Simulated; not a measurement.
# Sb2Au2Yb2, LDA +U: a self-consistent calculation at fixed positions

Program: an electronic-structure code (development build), plane waves with its own PAW datasets. The cell is a known structure type with other elements put in, at an estimated volume. It was generated, and needn't be a real material.

## Input

Lengths are in Å, energies in eV and positions fractional. Keys for the starting density, mixing and convergence are left out.

```yaml
crystal:
  lattice:
    - [2.273615, 3.938013, 0.0]
    - [-2.273615, 3.938013, 0.0]
    - [0.0, 0.0, 8.264679]
  atoms:
    - { symbol: Sb, position: [0.3333, 0.3334, 0.25] }
    - { symbol: Sb, position: [0.6666, 0.6667, 0.75] }
    - { symbol: Au, position: [0.3333, 0.3334, 0.75] }
    - { symbol: Au, position: [0.6666, 0.6667, 0.25] }
    - { symbol: Yb, position: [0.0, 0.0, 0.0] }
    - { symbol: Yb, position: [0.0, 0.0, 0.5] }
kpoints:
  mp_grid: { grid: [5, 5, 2], shift: [0.0, 0.0, 0.0] }
magnetization:
  spin_polarized: false
scf:
  occupations: { method: cold, width: 0.1654 }
hamiltonian:
  pseudopotentials: { kind: paw }
  xc: lda
  hubbard:
    projectors: all-electron-ortho-atomic
    sites: [{ species: Yb, l: f, u_eff: 7.23 }]
basis:
  ecutwfc: 420
```

## Result

- Free energy: -65526.7001 eV per cell, -10921.1167 eV per atom (its zero depends on the PAW datasets)
- Energy extrapolated to zero smearing: -65526.6970 eV per cell
- Valence electrons: 116
- k-points at the start of the run: 18
- Spin: not polarised

Electrons near each atom are the smooth valence density's integral over a sphere (radii in Å: Sb 1.40, Au 1.40, Yb 1.40). The spheres may overlap, only waves up to 11 Å⁻¹ are summed, and the values aren't ionic charges.

| Atom | Electrons |
|---|---|
| Sb 1 | 13.36 |
| Sb 2 | 13.36 |
| Au 3 | 18.02 |
| Au 4 | 18.02 |
| Yb 5 | 22.07 |
| Yb 6 | 22.07 |

Eigenvalues of the Hubbard occupation matrices (for one spin):

- Yb 5 4f: 1.00 1.00 1.00 1.00 1.00 1.00 1.00
- Yb 6 4f: 1.00 1.00 1.00 1.00 1.00 1.00 1.00

Long-wave Fourier components of the smooth valence density, as the integral over the cell of the density times exp(-iG·r), in electrons:

| h k l | d, Å | Re | Im |
|---|---|---|---|
| 0 0 2 | 4.132 | -12.7 | 0.00 |
| 0 1 0 | 3.938 | 12.7 | 0.01 |
| 1 0 0 | 3.938 | 12.7 | -0.01 |
| 1 1 0 | 3.938 | 12.7 | 0.00 |
| 0 1 1 | 3.555 | 5.58 | 0.00 |
| 0 1 -1 | 3.555 | -5.58 | 0.00 |
| 1 0 1 | 3.555 | 5.58 | 0.00 |
| 1 0 -1 | 3.555 | -5.58 | 0.00 |
| 1 1 1 | 3.555 | -5.58 | 0.00 |
| 1 1 -1 | 3.555 | 5.58 | 0.00 |
| 0 1 2 | 2.851 | 51.7 | -0.01 |
| 0 1 -2 | 2.851 | 51.7 | -0.01 |
| 1 0 2 | 2.851 | 51.7 | 0.01 |
| 1 0 -2 | 2.851 | 51.7 | 0.01 |

This state isn't known to be the ground state.
